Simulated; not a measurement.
# NAl, r2SCAN0: a self-consistent calculation at fixed positions

Program: an electronic-structure code (development build), plane waves with its own PAW datasets. The cell matches entry 1523095 of the Crystallography Open Database, at 1.015 times its volume per atom.

## Input

Lengths are in Å, energies in eV and positions fractional. Keys for the starting density, mixing and convergence are left out.

```yaml
crystal:
  lattice:
    - [0.0, 1.9878761, 1.9878761]
    - [1.9878761, 0.0, 1.9878761]
    - [1.9878761, 1.9878761, 0.0]
  atoms:
    - { symbol: "N", position: [0.5, 0.5, 0.5] }
    - { symbol: Al, position: [0.0, 0.0, 0.0] }
kpoints:
  mp_grid: { grid: [3, 3, 3], shift: [0, 0, 0] }
magnetization:
  spin_polarized: false
scf:
  occupations: { method: fermi_dirac }
hamiltonian:
  pseudopotentials: { kind: paw }
  xc: r2scan0
basis:
  ecutwfc: 500
```

## Result

The hybrid ran on the mesh above. Its free energy and density were then corrected to a 8×8×8 mesh, by adding the change that an r2SCAN run showed between the two meshes.

- Free energy: -927.8072 eV per cell, -463.9036 eV per atom (its zero depends on the PAW datasets)
- Valence electrons: 8
- k-points at the start of the run: 4
- Spin: not polarised

Electrons near each atom are the smooth valence density's integral over a sphere (radii in Å: N 1.02, Al 1.40). The spheres may overlap, only waves up to 11 Å⁻¹ are summed, and the values aren't ionic charges.

| Atom | Electrons |
|---|---|
| N 1 | 5.34 |
| Al 2 | 3.66 |

Long-wave Fourier components of the smooth valence density, as its integral over the cell times exp(-iG·r), in electrons:

| h k l | d, Å | Re | Im |
|---|---|---|---|
| 0 1 0 | 2.295 | -2.68 | 0.00 |
| 1 0 0 | 2.295 | -2.68 | 0.00 |
| 0 0 1 | 2.295 | -2.68 | 0.00 |
| 1 1 1 | 2.295 | -2.68 | 0.00 |
| 1 1 0 | 1.988 | 2.05 | 0.00 |
| 0 1 1 | 1.988 | 2.05 | 0.00 |
| 1 0 1 | 1.988 | 2.05 | 0.00 |
| 1 -1 0 | 1.406 | 0.69 | 0.00 |
| 0 1 -1 | 1.406 | 0.69 | 0.00 |
| 1 0 -1 | 1.406 | 0.69 | 0.00 |
| 1 2 1 | 1.406 | 0.69 | 0.00 |
| 2 1 1 | 1.406 | 0.69 | 0.00 |
| 1 1 2 | 1.406 | 0.69 | 0.00 |
| 1 2 0 | 1.199 | -0.45 | 0.00 |

This state isn't known to be the ground state.
